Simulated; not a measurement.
# S4Nb2Sn2, r2SCAN: a self-consistent calculation at fixed positions

Program: an electronic-structure code (development build), plane waves with its own PAW datasets. The cell is strained, with displaced atoms. It was generated, and needn't be a real material.

## Input

Lengths are in Å, energies in eV and positions fractional. Keys for the starting density, mixing and convergence are left out.

```yaml
crystal:
  lattice:
    - [3.269892, -0.020336, -0.045602]
    - [-1.652557, 2.888165, -0.058265]
    - [-0.238297, -0.489156, 17.921017]
  atoms:
    - { symbol: S, position: [0.025347, 0.991354, 0.159028] }
    - { symbol: S, position: [0.977941, 0.984653, 0.669057] }
    - { symbol: S, position: [0.962369, 0.935087, 0.335806] }
    - { symbol: S, position: [0.018607, 0.984618, 0.848335] }
    - { symbol: Nb, position: [0.313052, 0.683699, 0.238533] }
    - { symbol: Nb, position: [0.59961, 0.309659, 0.752223] }
    - { symbol: Sn, position: [0.006885, 0.997495, 0.991836] }
    - { symbol: Sn, position: [0.053607, 0.945826, 0.499119] }
kpoints:
  mp_grid: { grid: [6, 6, 1], shift: [0.0, 0.5, 0.0] }
magnetization:
  spin_polarized: false
scf:
  occupations: { method: cold, width: 0.019 }
  lower_state_search: "off"
hamiltonian:
  pseudopotentials: { kind: paw }
  xc: r2scan
basis:
  ecutwfc: 500
```

## Result

- Free energy: -24833.9947 eV per cell, -3104.2493 eV per atom (its zero depends on the PAW datasets)
- Energy extrapolated to zero smearing: -24833.9948 eV per cell
- Valence electrons: 78
- k-points at the start of the run: 18
- Spin: not polarised

Electrons near each atom are the smooth valence density's integral over a sphere (radii in Å: S 1.32, Nb 1.40, Sn 1.40). The spheres may overlap, only waves up to 11 Å⁻¹ are summed, and the values aren't ionic charges.

| Atom | Electrons |
|---|---|
| S 1 | 5.69 |
| S 2 | 5.61 |
| S 3 | 5.40 |
| S 4 | 5.49 |
| Nb 5 | 11.60 |
| Nb 6 | 11.54 |
| Sn 7 | 12.12 |
| Sn 8 | 12.04 |

Long-wave Fourier components of the smooth valence density, as the integral over the cell of the density times exp(-iG·r), in electrons:

| h k l | d, Å | Re | Im |
|---|---|---|---|
| 0 0 1 | 17.895 | 1.78 | 0.59 |
| 0 0 2 | 8.947 | -7.44 | 0.45 |
| 0 0 3 | 5.965 | -2.63 | 1.57 |
| 0 0 4 | 4.474 | 29.1 | 5.30 |
| 0 0 5 | 3.579 | 0.83 | 2.71 |
| 0 0 6 | 2.982 | 13.2 | -0.77 |
| 0 1 0 | 2.874 | 19.7 | 4.20 |
| 0 1 -1 | 2.863 | -11.7 | -3.23 |
| 1 -1 0 | 2.858 | 17.2 | -8.19 |
| 1 0 0 | 2.825 | 16.6 | -4.79 |
| 1 -1 1 | 2.824 | 11.7 | 7.28 |
| 1 -1 -1 | 2.821 | -8.60 | 1.07 |
| 0 1 1 | 2.814 | 12.7 | -1.75 |
| 1 0 -1 | 2.813 | 9.81 | 3.29 |

This state isn't known to be the ground state.
